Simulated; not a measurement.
# NH3, r2SCAN: a self-consistent calculation at fixed positions

Program: an electronic-structure code (development build), plane waves with its own PAW datasets. The system is an isolated atom, molecule or cluster in a periodic box.

## Input

Lengths are in Å, energies in eV and positions fractional. Keys for the starting density, mixing and convergence are left out.

```yaml
crystal:
  lattice:
    - [9.858171, 0.0, 0.0]
    - [0.0, 10.037252, 0.0]
    - [0.0, 0.0, 10.066656]
  atoms:
    - { symbol: "N", position: [0.54369319, 0.458244891, 0.517084559] }
    - { symbol: H, position: [0.44457207, 0.438401312, 0.564635222] }
    - { symbol: H, position: [0.55542793, 0.563359821, 0.539190896] }
    - { symbol: H, position: [0.539497723, 0.436640179, 0.435364778] }
kpoints:
  mp_grid: { grid: [1, 1, 1], shift: [0.0, 0.0, 0.0] }
magnetization:
  spin_polarized: false
scf:
  occupations: { method: fermi_dirac, width: 0.0493 }
  lower_state_search: "off"
hamiltonian:
  pseudopotentials: { kind: paw }
  xc: r2scan
basis:
  ecutwfc: 500
```

## Result

- Free energy: -432.5206 eV per cell, -108.1301 eV per atom (its zero depends on the PAW datasets)
- Energy extrapolated to zero smearing: -432.5206 eV per cell
- Valence electrons: 8
- k-points at the start of the run: 1
- Spin: not polarised

Electrons near each atom are the smooth valence density's integral over a sphere (radii in Å: N 1.02, H 0.66). The spheres may overlap, only waves up to 11 Å⁻¹ are summed, and the values aren't ionic charges.

| Atom | Electrons |
|---|---|
| N 1 | 5.48 |
| H 2 | 0.82 |
| H 3 | 0.84 |
| H 4 | 1.34 |

Long-wave Fourier components of the smooth valence density, as its integral over the cell times exp(-iG·r), in electrons:

| h k l | d, Å | Re | Im |
|---|---|---|---|
| 0 0 1 | 10.067 | -7.51 | 0.80 |
| 0 1 0 | 10.037 | -7.31 | -1.70 |
| 1 0 0 | 9.858 | -7.32 | 1.66 |
| 0 1 1 | 7.108 | 6.99 | 0.86 |
| 0 1 -1 | 7.108 | 6.75 | 2.31 |
| 1 0 1 | 7.043 | 6.79 | -2.29 |
| 1 0 -1 | 7.043 | 6.97 | -0.86 |
| 1 1 0 | 7.033 | 7.00 | 0.04 |
| 1 -1 0 | 7.033 | 6.42 | -3.08 |
| 1 1 1 | 5.766 | -6.60 | 0.62 |
| 1 1 -1 | 5.766 | -6.56 | -0.64 |
| 1 -1 1 | 5.766 | -5.84 | 3.57 |
| 1 -1 -1 | 5.766 | -6.22 | 2.23 |
| 0 0 2 | 5.033 | 6.22 | -1.38 |

This state isn't known to be the ground state.
